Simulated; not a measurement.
# Pd4Li8O8, LDA: a self-consistent calculation at fixed positions

Program: an electronic-structure code (development build), plane waves with its own PAW datasets. The cell is a slab in vacuum. It was generated, and needn't be a real material.

## Input

Lengths are in Å, energies in eV and positions fractional. Keys for the starting density, mixing and convergence are left out.

```yaml
crystal:
  lattice:
    - [4.82237, 0.0, 0.0]
    - [2.547073, 4.69837, 0.0]
    - [0.0, 0.0, 25.61994646]
  atoms:
    - { symbol: Pd, position: [0.096028, 0.987742, 0.34339217] }
    - { symbol: Pd, position: [0.491787, 0.008809, 0.43189694] }
    - { symbol: Pd, position: [0.936691, 0.033028, 0.52312428] }
    - { symbol: Pd, position: [0.281025, 0.048577, 0.60738553] }
    - { symbol: Li, position: [0.378814, 0.447273, 0.33991446] }
    - { symbol: Li, position: [0.793859, 0.447368, 0.42883947] }
    - { symbol: Li, position: [0.094739, 0.505511, 0.51878719] }
    - { symbol: Li, position: [0.539378, 0.50536, 0.61526353] }
    - { symbol: Li, position: [0.868308, 0.511149, 0.34254265] }
    - { symbol: Li, position: [0.250661, 0.540485, 0.43522855] }
    - { symbol: Li, position: [0.605723, 0.577844, 0.5207136] }
    - { symbol: Li, position: [0.028035, 0.583662, 0.61660306] }
    - { symbol: O, position: [0.45609, 0.720708, 0.39020954] }
    - { symbol: O, position: [0.830212, 0.759032, 0.47765794] }
    - { symbol: O, position: [0.219501, 0.762985, 0.5621761] }
    - { symbol: O, position: [0.666364, 0.748603, 0.66008554] }
    - { symbol: O, position: [0.139385, 0.278993, 0.38370474] }
    - { symbol: O, position: [0.55885, 0.282051, 0.47633974] }
    - { symbol: O, position: [0.96001, 0.313126, 0.56925628] }
    - { symbol: O, position: [0.294733, 0.337262, 0.65819361] }
kpoints:
  mp_grid: { grid: [4, 4, 1], shift: [0.0, 0.0, 0.0] }
magnetization:
  spin_polarized: false
scf:
  occupations: { method: fermi_dirac }
hamiltonian:
  pseudopotentials: { kind: paw }
  xc: lda
basis:
  ecutwfc: 420
efield:
  axis: 3
  dipole_correction: true
  amplitude: 0.271
```

## Result

- Free energy: -33428.8061 eV per cell, -1671.4403 eV per atom (its zero depends on the PAW datasets)
- Energy extrapolated to zero smearing: -33428.5852 eV per cell
- Valence electrons: 144
- k-points at the start of the run: 10
- Spin: not polarised

Electrons near each atom are the smooth valence density's integral over a sphere (radii in Å: Pd 1.40, Li 1.40, O 0.95). The spheres may overlap, only waves up to 11 Å⁻¹ are summed, and the values aren't ionic charges.

| Atom | Electrons |
|---|---|
| Pd 1 | 17.45 |
| Pd 2 | 17.82 |
| Pd 3 | 18.12 |
| Pd 4 | 17.73 |
| Li 5 | 2.87 |
| Li 6 | 3.83 |
| Li 7 | 4.14 |
| Li 8 | 3.27 |
| Li 9 | 3.79 |
| Li 10 | 3.76 |
| Li 11 | 3.53 |
| Li 12 | 4.26 |
| O 13 | 5.69 |
| O 14 | 5.70 |
| O 15 | 5.82 |
| O 16 | 5.32 |
| O 17 | 5.73 |
| O 18 | 5.68 |
| O 19 | 5.79 |
| O 20 | 5.40 |

Long-wave Fourier components of the smooth valence density, as its integral over the cell times exp(-iG·r), in electrons:

| h k l | d, Å | Re | Im |
|---|---|---|---|
| 0 0 1 | 25.620 | -115 | -5.95 |
| 0 0 2 | 12.810 | 49.0 | 5.48 |
| 0 0 3 | 8.540 | 9.19 | 0.92 |
| 0 0 4 | 6.405 | -28.8 | -6.68 |
| 0 0 5 | 5.124 | 13.8 | 6.15 |
| 0 1 0 | 4.698 | 33.4 | -4.20 |
| 0 1 1 | 4.621 | -26.1 | -3.33 |
| 0 1 -1 | 4.621 | -28.9 | 11.0 |
| 0 1 2 | 4.411 | 11.1 | 3.86 |
| 0 1 -2 | 4.411 | 16.2 | -9.17 |
| 1 1 0 | 4.340 | -2.49 | -20.0 |
| 1 1 1 | 4.279 | -0.29 | 3.11 |
| 1 1 -1 | 4.279 | 2.85 | 22.5 |
| 0 0 6 | 4.270 | 8.12 | -0.08 |

This state isn't known to be the ground state.
